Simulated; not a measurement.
# YRh3BTl3In3, LDA: a self-consistent calculation at fixed positions

Program: an electronic-structure code (development build), plane waves with its own PAW datasets. The cell is a stack of two films. It was generated, and needn't be a real material.

## Input

Lengths are in Å, energies in eV and positions fractional. Keys for the starting density, mixing and convergence are left out.

```yaml
crystal:
  lattice:
    - [3.947299, 0.002526, -0.104066]
    - [-0.002526, -3.905086, -0.001688]
    - [-0.41253, 0.00669, 15.45126]
  atoms:
    - { symbol: "Y", position: [0.272905, 0.304621, 0.075096] }
    - { symbol: Rh, position: [0.729729, 0.811473, 0.070302] }
    - { symbol: Rh, position: [0.760817, 0.331631, 0.224664] }
    - { symbol: Rh, position: [0.246416, 0.801912, 0.215396] }
    - { symbol: B, position: [0.706907, 0.766961, 0.212121] }
    - { symbol: Tl, position: [0.064063, 0.509417, 0.466785] }
    - { symbol: Tl, position: [0.088688, 0.519182, 0.685656] }
    - { symbol: Tl, position: [0.018697, 0.495712, 0.900761] }
    - { symbol: In, position: [0.560991, 0.98757, 0.361391] }
    - { symbol: In, position: [0.56493, 0.999424, 0.580604] }
    - { symbol: In, position: [0.578512, 0.017523, 0.803122] }
kpoints:
  mp_grid: { grid: [5, 5, 2], shift: [0.5, 0.0, 0.5] }
magnetization:
  spin_polarized: false
scf:
  occupations: { method: cold, width: 0.0135 }
  lower_state_search: "off"
hamiltonian:
  pseudopotentials: { kind: paw }
  xc: lda
basis:
  ecutwfc: 420
```

## Result

- Free energy: -72542.1443 eV per cell, -6594.7404 eV per atom (its zero depends on the PAW datasets)
- Energy extrapolated to zero smearing: -72542.1443 eV per cell
- Valence electrons: 143
- k-points at the start of the run: 25
- Spin: not polarised

Electrons near each atom are the smooth valence density's integral over a sphere (radii in Å: Y 1.40, Rh 1.40, B 1.15, Tl 1.40, In 1.40). The spheres may overlap, only waves up to 11 Å⁻¹ are summed, and the values aren't ionic charges.

| Atom | Electrons |
|---|---|
| Y 1 | 9.11 |
| Rh 2 | 16.35 |
| Rh 3 | 16.79 |
| Rh 4 | 16.76 |
| B 5 | 4.16 |
| Tl 6 | 11.30 |
| Tl 7 | 11.31 |
| Tl 8 | 11.35 |
| In 9 | 11.51 |
| In 10 | 11.41 |
| In 11 | 11.42 |

Long-wave Fourier components of the smooth valence density, as its integral over the cell times exp(-iG·r), in electrons:

| h k l | d, Å | Re | Im |
|---|---|---|---|
| 0 0 1 | 15.435 | 9.32 | -22.8 |
| 0 0 2 | 7.718 | -14.7 | -16.5 |
| 0 0 3 | 5.145 | -14.1 | 3.62 |
| 1 0 0 | 3.943 | -2.89 | 10.1 |
| 0 1 0 | 3.905 | 1.77 | 9.39 |
| 1 0 -1 | 3.870 | -0.92 | 0.05 |
| 0 0 4 | 3.859 | 2.99 | 0.10 |
| 0 1 -1 | 3.787 | -9.19 | 8.42 |
| 0 1 1 | 3.785 | 1.72 | 0.38 |
| 1 0 1 | 3.773 | 9.06 | 10.9 |
| 1 0 -2 | 3.589 | 5.72 | -1.71 |
| 0 1 -2 | 3.486 | -11.1 | 2.56 |
| 0 1 2 | 3.483 | 2.60 | 1.82 |
| 1 0 2 | 3.438 | 5.56 | 1.57 |

This state isn't known to be the ground state.
